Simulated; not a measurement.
# Br4O4Sc4, PBE: a self-consistent calculation at fixed positions

Program: an electronic-structure code (development build), plane waves with its own PAW datasets. The cell is a slab in vacuum. It was generated, and needn't be a real material.

## Input

Lengths are in Å, energies in eV and positions fractional. Keys for the starting density, mixing and convergence are left out.

```yaml
crystal:
  lattice:
    - [3.970648, 0.0, 0.0]
    - [-0.007603, 8.78514, 0.0]
    - [0.0, 0.0, 22.70893631]
  atoms:
    - { symbol: Br, position: [0.230181, 0.18333, 0.38439882] }
    - { symbol: Br, position: [0.241638, 0.159327, 0.53879195] }
    - { symbol: Br, position: [0.749701, 0.834995, 0.46613314] }
    - { symbol: Br, position: [0.735476, 0.801078, 0.62569801] }
    - { symbol: O, position: [0.762044, 0.457716, 0.46333754] }
    - { symbol: O, position: [0.758167, 0.453928, 0.6206027] }
    - { symbol: O, position: [0.308403, 0.545506, 0.37981938] }
    - { symbol: O, position: [0.202605, 0.510424, 0.54266099] }
    - { symbol: Sc, position: [0.208861, 0.393461, 0.46268705] }
    - { symbol: Sc, position: [0.262945, 0.379753, 0.62531068] }
    - { symbol: Sc, position: [0.762832, 0.588926, 0.37430199] }
    - { symbol: Sc, position: [0.763038, 0.613339, 0.54115159] }
kpoints:
  mp_grid: { grid: [5, 2, 1], shift: [0.0, 0.5, 0.0] }
magnetization:
  spin_polarized: false
scf:
  occupations: { method: fermi_dirac }
  lower_state_search: "off"
hamiltonian:
  pseudopotentials: { kind: paw }
  xc: pbe
efield:
  axis: 3
  dipole_correction: true
  amplitude: -0.154
basis:
  ecutwfc: 420
```

## Result

- Free energy: -21963.2235 eV per cell, -1830.2686 eV per atom (its zero depends on the PAW datasets)
- Energy extrapolated to zero smearing: -21963.2225 eV per cell
- Valence electrons: 96
- k-points at the start of the run: 5
- Spin: not polarised

Electrons near each atom are the smooth valence density's integral over a sphere (radii in Å: Br 1.40, O 0.95, Sc 1.40). The spheres may overlap, only waves up to 11 Å⁻¹ are summed, and the values aren't ionic charges.

| Atom | Electrons |
|---|---|
| Br 1 | 6.09 |
| Br 2 | 6.06 |
| Br 3 | 6.06 |
| Br 4 | 6.10 |
| O 5 | 5.73 |
| O 6 | 5.63 |
| O 7 | 5.69 |
| O 8 | 5.72 |
| Sc 9 | 10.07 |
| Sc 10 | 9.54 |
| Sc 11 | 9.75 |
| Sc 12 | 9.79 |

Long-wave Fourier components of the smooth valence density, as the integral over the cell of the density times exp(-iG·r), in electrons:

| h k l | d, Å | Re | Im |
|---|---|---|---|
| 0 0 1 | 22.709 | -80.2 | 1.05 |
| 0 0 2 | 11.354 | 42.1 | -1.29 |
| 0 1 0 | 8.785 | -42.3 | -2.06 |
| 0 1 1 | 8.193 | 36.2 | 2.17 |
| 0 1 -1 | 8.193 | 34.1 | 1.68 |
| 0 0 3 | 7.570 | -3.21 | 0.69 |
| 0 1 2 | 6.948 | -18.8 | -1.57 |
| 0 1 -2 | 6.948 | -16.6 | -1.28 |
| 0 1 3 | 5.734 | -1.02 | 0.18 |
| 0 1 -3 | 5.734 | 0.10 | 0.86 |
| 0 0 4 | 5.677 | -17.6 | 0.06 |
| 0 1 4 | 4.768 | 14.1 | 1.40 |
| 0 1 -4 | 4.768 | 6.42 | -0.34 |
| 0 0 5 | 4.542 | 15.3 | -0.28 |

This state isn't known to be the ground state.
